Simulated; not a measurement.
# F6FeSn, PBE +U: a self-consistent calculation at fixed positions

Program: an electronic-structure code (development build), plane waves with its own PAW datasets. The cell is strained, with displaced atoms. It was generated, and needn't be a real material.

## Input

Lengths are in Å, energies in eV and positions fractional. Keys for the starting density, mixing and convergence are left out.

```yaml
crystal:
  lattice:
    - [5.072787, 0.085811, 0.167439]
    - [-2.462079, 4.490397, -0.109843]
    - [-2.362685, 1.441363, 4.465526]
  atoms:
    - { symbol: F, position: [0.399786, 0.985349, 0.267919] }
    - { symbol: F, position: [0.994627, 0.176742, 0.255403] }
    - { symbol: F, position: [0.810814, 0.586861, 0.23702] }
    - { symbol: F, position: [0.575125, 0.009292, 0.728576] }
    - { symbol: F, position: [0.000535, 0.782005, 0.770375] }
    - { symbol: F, position: [0.197605, 0.429185, 0.748344] }
    - { symbol: Fe, position: [0.490067, 0.514707, 0.489451], spin: -0.79 }
    - { symbol: Sn, position: [0.995272, 0.986913, 0.992193] }
kpoints:
  mp_grid: { grid: [4, 4, 4], shift: [0.5, 0.0, 0.5] }
magnetization:
  spin_polarized: true
scf:
  occupations: { method: fermi_dirac, width: 0.0639 }
hamiltonian:
  pseudopotentials: { kind: paw }
  xc: pbe
  hubbard:
    projectors: all-electron-ortho-atomic
    sites: [{ species: Fe, l: d, u_eff: 4.73 }]
basis:
  ecutwfc: 420
```

## Result

- Free energy: -15353.5361 eV per cell, -1919.1920 eV per atom (its zero depends on the PAW datasets)
- Valence electrons: 72
- Spin: collinear
- Total spin moment of the cell: about -4.0 μB

Electrons near each atom are the smooth valence density's integral over a sphere (radii in Å: F 0.96, Fe 1.40, Sn 1.40). The spheres may overlap, only waves up to 11 Å⁻¹ are summed, and the values aren't ionic charges. The spin moments are the program's own, from other spheres that don't overlap.

| Atom | Electrons | Spin moment, μB |
|---|---|---|
| F 1 | 6.73 | -0.01 |
| F 2 | 6.70 | -0.01 |
| F 3 | 6.75 | -0.01 |
| F 4 | 6.69 | -0.01 |
| F 5 | 6.74 | -0.01 |
| F 6 | 6.70 | -0.02 |
| Fe 7 | 14.46 | -3.58 |
| Sn 8 | 13.03 | 0.00 |

Eigenvalues of the Hubbard occupation matrices (spin up; spin down):

- Fe 7 3d: 0.01 0.01 0.04 0.06 1.00; 1.00 1.00 1.00 1.00 1.00

Long-wave Fourier components of the smooth valence density, as its integral over the cell times exp(-iG·r), in electrons:

| h k l | d, Å | Re | Im |
|---|---|---|---|
| 0 0 1 | 4.550 | -3.28 | -0.43 |
| 1 0 0 | 4.328 | 3.45 | -1.27 |
| 0 1 0 | 4.318 | 2.75 | 3.30 |
| 1 -1 -1 | 4.077 | 4.74 | -1.65 |
| 1 -1 0 | 3.783 | 16.2 | 0.38 |
| 0 1 1 | 3.752 | 15.1 | 0.30 |
| 1 0 -1 | 3.662 | 18.2 | 1.17 |
| 1 0 1 | 2.786 | 24.4 | 1.73 |
| 0 1 -1 | 2.744 | 20.4 | 1.16 |
| 1 1 0 | 2.634 | 5.25 | 0.80 |
| 1 -1 -2 | 2.608 | 20.3 | -0.68 |
| 1 -2 -1 | 2.556 | 7.52 | 1.55 |
| 2 -1 -1 | 2.531 | 1.30 | -0.05 |
| 1 -1 1 | 2.382 | -6.57 | -4.79 |

This state isn't known to be the ground state.
